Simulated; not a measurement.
# Y2Si2Pb2, PBE: a self-consistent calculation at fixed positions

Program: an electronic-structure code (development build), plane waves with its own PAW datasets. The cell is a known structure type with other elements put in, then strained and with its atoms displaced. It was generated, and needn't be a real material.

## Input

Lengths are in Å, energies in eV and positions fractional. Keys for the starting density, mixing and convergence are left out.

```yaml
crystal:
  lattice:
    - [4.411435, -0.046326, 0.027571]
    - [2.265431, -5.690328, 0.164261]
    - [-0.0394, 0.166821, -6.142664]
  atoms:
    - { symbol: "Y", position: [0.316203, 0.398713, 0.766583] }
    - { symbol: "Y", position: [0.71898, 0.61705, 0.248081] }
    - { symbol: Si, position: [0.625378, 0.796911, 0.741129] }
    - { symbol: Si, position: [0.397082, 0.199485, 0.242102] }
    - { symbol: Pb, position: [0.990602, 0.993359, 0.981153] }
    - { symbol: Pb, position: [0.034249, 6.9e-05, 0.505211] }
kpoints:
  mp_grid: { grid: [5, 3, 3], shift: [0.0, 0.5, 0.0] }
magnetization:
  spin_polarized: false
scf:
  occupations: { method: fermi_dirac }
  lower_state_search: "off"
hamiltonian:
  pseudopotentials: { kind: paw }
  xc: pbe
basis:
  ecutwfc: 420
```

## Result

- Free energy: -32782.6248 eV per cell, -5463.7708 eV per atom (its zero depends on the PAW datasets)
- Energy extrapolated to zero smearing: -32782.5705 eV per cell
- Valence electrons: 58
- k-points at the start of the run: 23
- Spin: not polarised

Electrons near each atom are the smooth valence density's integral over a sphere (radii in Å: Y 1.40, Si 1.40, Pb 1.40). The spheres may overlap, only waves up to 11 Å⁻¹ are summed, and the values aren't ionic charges.

| Atom | Electrons |
|---|---|
| Y 1 | 8.76 |
| Y 2 | 8.75 |
| Si 3 | 3.22 |
| Si 4 | 3.13 |
| Pb 5 | 12.16 |
| Pb 6 | 12.14 |

Long-wave Fourier components of the smooth valence density, as its integral over the cell times exp(-iG·r), in electrons:

| h k l | d, Å | Re | Im |
|---|---|---|---|
| 0 0 1 | 6.136 | 0.92 | 1.71 |
| 0 1 0 | 5.660 | 11.4 | 1.15 |
| 0 1 -1 | 4.276 | -5.61 | -1.22 |
| 1 1 0 | 4.138 | 10.5 | -0.06 |
| 1 0 0 | 4.081 | 11.9 | -0.82 |
| 0 1 1 | 4.054 | 4.11 | 0.80 |
| 1 1 -1 | 3.481 | 9.36 | 0.35 |
| 1 0 1 | 3.411 | 9.04 | 1.84 |
| 1 0 -1 | 3.385 | -9.27 | 1.50 |
| 1 1 1 | 3.383 | -9.27 | 6.17 |
| 0 0 2 | 3.068 | 2.39 | 2.03 |
| 1 2 0 | 2.897 | 23.2 | -2.39 |
| 1 -1 0 | 2.839 | 22.8 | -1.90 |
| 0 2 0 | 2.830 | 14.4 | 0.36 |

This state isn't known to be the ground state.
